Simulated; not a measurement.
# Ru2Ce, r2SCAN: a self-consistent calculation at fixed positions

Program: an electronic-structure code (development build), plane waves with its own PAW datasets. The cell is a known structure type with other elements put in, at an estimated volume. It was generated, and needn't be a real material.

## Input

Lengths are in Å, energies in eV and positions fractional. Keys for the starting density, mixing and convergence are left out.

```yaml
crystal:
  lattice:
    - [0.0, 3.536116, 0.0]
    - [3.536116, 0.0, 0.0]
    - [1.768058, 1.768058, -4.298732]
  atoms:
    - { symbol: Ru, position: [0.333, 0.333, 0.334] }
    - { symbol: Ru, position: [0.667, 0.667, 0.666] }
    - { symbol: Ce, position: [0.0, 0.0, 0.0] }
kpoints:
  mp_grid: { grid: [6, 6, 4], shift: [0.5, 0.5, 0.5] }
magnetization:
  spin_polarized: false
scf:
  occupations: { method: cold, width: 0.088 }
  lower_state_search: standard
hamiltonian:
  pseudopotentials: { kind: paw }
  xc: r2scan
basis:
  ecutwfc: 500
```

## Result

- Free energy: -18370.6338 eV per cell, -6123.5446 eV per atom (its zero depends on the PAW datasets)
- Energy extrapolated to zero smearing: -18370.6343 eV per cell
- Valence electrons: 44
- k-points at the start of the run: 42
- Spin: not polarised

Electrons near each atom are the smooth valence density's integral over a sphere (radii in Å: Ru 1.40, Ce 1.40). The spheres may overlap, only waves up to 11 Å⁻¹ are summed, and the values aren't ionic charges.

| Atom | Electrons |
|---|---|
| Ru 1 | 15.20 |
| Ru 2 | 15.20 |
| Ce 3 | 9.70 |

Long-wave Fourier components of the smooth valence density, as its integral over the cell times exp(-iG·r), in electrons:

| h k l | d, Å | Re | Im |
|---|---|---|---|
| 0 0 1 | 4.299 | -5.17 | 0.00 |
| 0 1 0 | 3.270 | -5.17 | 0.00 |
| 0 1 1 | 3.270 | -5.17 | 0.00 |
| 1 0 0 | 3.270 | -5.17 | 0.00 |
| 1 0 1 | 3.270 | -5.17 | 0.00 |
| 1 1 1 | 2.500 | 19.0 | 0.00 |
| 1 -1 0 | 2.500 | 19.0 | 0.00 |
| 0 1 2 | 2.226 | 15.8 | 0.00 |
| 0 1 -1 | 2.226 | 15.8 | 0.00 |
| 1 0 2 | 2.226 | 15.8 | 0.00 |
| 1 0 -1 | 2.226 | 15.8 | 0.00 |
| 1 1 0 | 2.161 | -4.56 | 0.00 |
| 1 1 2 | 2.161 | -4.55 | 0.00 |
| 1 -1 1 | 2.161 | -4.56 | 0.00 |

This state isn't known to be the ground state.
